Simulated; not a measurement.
# BiO6Sr2Zn, BLYP: a self-consistent calculation at fixed positions

Program: an electronic-structure code (development build), plane waves with its own PAW datasets. The cell is a known structure type with other elements put in, then strained and with its atoms displaced. It was generated, and needn't be a real material.

## Input

Lengths are in Å, energies in eV and positions fractional. Keys for the starting density, mixing and convergence are left out.

```yaml
crystal:
  lattice:
    - [-0.002344, 5.791785, -0.004441]
    - [5.932374, -0.002344, -0.093481]
    - [3.032089, 2.897907, -4.306568]
  atoms:
    - { symbol: Bi, position: [0.498296, 0.522476, 0.967649] }
    - { symbol: O, position: [0.267306, 0.266748, 0.483273] }
    - { symbol: O, position: [0.745302, 0.744978, 0.513878] }
    - { symbol: O, position: [0.232232, 0.299538, 0.002818] }
    - { symbol: O, position: [0.299674, 0.764329, 0.003311] }
    - { symbol: O, position: [0.786825, 0.724249, 0.986715] }
    - { symbol: O, position: [0.701345, 0.217382, 0.998245] }
    - { symbol: Sr, position: [0.756203, 0.265018, 0.492331] }
    - { symbol: Sr, position: [0.275823, 0.766707, 0.482376] }
    - { symbol: Zn, position: [0.984767, 0.995965, 0.019966] }
kpoints:
  mp_grid: { grid: [4, 4, 4], shift: [0.5, 0.0, 0.0] }
magnetization:
  spin_polarized: false
scf:
  occupations: { method: cold, width: 0.0101 }
  lower_state_search: "off"
hamiltonian:
  pseudopotentials: { kind: paw }
  xc: blyp
basis:
  ecutwfc: 420
```

## Result

- Free energy: -26283.6206 eV per cell, -2628.3621 eV per atom (its zero depends on the PAW datasets)
- Energy extrapolated to zero smearing: -26283.6207 eV per cell
- Valence electrons: 83
- k-points at the start of the run: 32
- Spin: not polarised

Electrons near each atom are the smooth valence density's integral over a sphere (radii in Å: Bi 1.40, O 0.95, Sr 1.40, Zn 1.40). The spheres may overlap, only waves up to 11 Å⁻¹ are summed, and the values aren't ionic charges.

| Atom | Electrons |
|---|---|
| Bi 1 | 13.77 |
| O 2 | 5.55 |
| O 3 | 5.74 |
| O 4 | 5.75 |
| O 5 | 5.75 |
| O 6 | 5.60 |
| O 7 | 5.62 |
| Sr 8 | 7.95 |
| Sr 9 | 7.96 |
| Zn 10 | 11.19 |

Long-wave Fourier components of the smooth valence density, as its integral over the cell times exp(-iG·r), in electrons:

| h k l | d, Å | Re | Im |
|---|---|---|---|
| 0 1 1 | 4.939 | -2.35 | -1.49 |
| 0 1 0 | 4.795 | -2.50 | 2.08 |
| 1 0 1 | 4.792 | -2.78 | -2.62 |
| 1 0 0 | 4.785 | -4.08 | 0.86 |
| 0 0 1 | 4.256 | 17.7 | 0.05 |
| 1 -1 0 | 4.145 | 16.9 | 2.97 |
| 1 1 1 | 4.142 | 16.7 | 3.03 |
| 1 1 2 | 3.003 | 15.0 | 2.15 |
| 1 -1 -1 | 3.001 | 15.2 | 0.96 |
| 0 2 1 | 2.965 | 17.7 | -2.92 |
| 1 -1 1 | 2.939 | 15.0 | 3.84 |
| 1 1 0 | 2.934 | 14.8 | 0.53 |
| 2 0 1 | 2.896 | 17.5 | 1.32 |
| 0 1 2 | 2.591 | 0.45 | -3.34 |

This state isn't known to be the ground state.
